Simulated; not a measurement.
# Pb4O2F2Br2, r2SCAN: a self-consistent calculation at fixed positions

Program: an electronic-structure code (development build), plane waves with its own PAW datasets. The cell is a known structure type with other elements put in, at an estimated volume, with no exact symmetry. It was generated, and needn't be a real material.

## Input

Lengths are in Å, energies in eV and positions fractional. Keys for the starting density, mixing and convergence are left out.

```yaml
crystal:
  lattice:
    - [-5.82301756, 0.08360481, -0.02784654]
    - [0.08360481, -5.72861684, -0.01753063]
    - [-0.01127886, 2.88352495, 6.33201619]
  atoms:
    - { symbol: Pb, position: [0.80279, 0.888961, 0.234771] }
    - { symbol: Pb, position: [0.180216, 0.336862, 0.284102] }
    - { symbol: Pb, position: [0.771535, 0.614802, 0.699992] }
    - { symbol: Pb, position: [0.238123, 0.093439, 0.707103] }
    - { symbol: O, position: [0.975073, 0.279045, 0.511888] }
    - { symbol: O, position: [0.006427, 0.769701, 0.492188] }
    - { symbol: F, position: [0.497709, 0.274382, 0.482011] }
    - { symbol: F, position: [0.476537, 0.741855, 0.540363] }
    - { symbol: Br, position: [0.767538, 0.244653, 0.97239] }
    - { symbol: Br, position: [0.222867, 0.710424, 0.032948] }
kpoints:
  mp_grid: { grid: [3, 4, 3], shift: [0.0, 0.5, 0.0] }
magnetization:
  spin_polarized: false
scf:
  occupations: { method: fermi_dirac }
  lower_state_search: "off"
hamiltonian:
  pseudopotentials: { kind: paw }
  xc: r2scan
basis:
  ecutwfc: 500
```

## Result

- Free energy: -56029.9532 eV per cell, -5602.9953 eV per atom (its zero depends on the PAW datasets)
- Energy extrapolated to zero smearing: -56029.9532 eV per cell
- Valence electrons: 96
- k-points at the start of the run: 18
- Spin: not polarised

Electrons near each atom are the smooth valence density's integral over a sphere (radii in Å: Pb 1.40, O 0.95, F 0.96, Br 1.40). The spheres may overlap, only waves up to 11 Å⁻¹ are summed, and the values aren't ionic charges.

| Atom | Electrons |
|---|---|
| Pb 1 | 11.82 |
| Pb 2 | 11.96 |
| Pb 3 | 11.91 |
| Pb 4 | 11.84 |
| O 5 | 5.70 |
| O 6 | 5.61 |
| F 7 | 6.70 |
| F 8 | 6.71 |
| Br 9 | 6.12 |
| Br 10 | 6.14 |

Long-wave Fourier components of the smooth valence density, as its integral over the cell times exp(-iG·r), in electrons:

| h k l | d, Å | Re | Im |
|---|---|---|---|
| 0 0 1 | 6.323 | -21.3 | 0.24 |
| 1 0 0 | 5.821 | 10.5 | 0.03 |
| 0 1 -1 | 5.229 | 5.55 | 3.40 |
| 0 1 0 | 5.204 | 0.77 | -1.19 |
| 1 0 -1 | 4.303 | 2.70 | 8.89 |
| 1 0 1 | 4.262 | 0.85 | -3.25 |
| 1 -1 0 | 3.940 | 14.9 | -1.78 |
| 1 -1 1 | 3.934 | 13.2 | 1.65 |
| 1 1 -1 | 3.847 | -16.3 | 4.40 |
| 1 1 0 | 3.823 | -13.3 | -3.00 |
| 0 1 -2 | 3.405 | -15.6 | 2.54 |
| 0 1 1 | 3.385 | -0.36 | 0.15 |
| 0 0 2 | 3.162 | -2.33 | -8.80 |
| 1 -1 -1 | 2.958 | -25.9 | 5.57 |

This state isn't known to be the ground state.
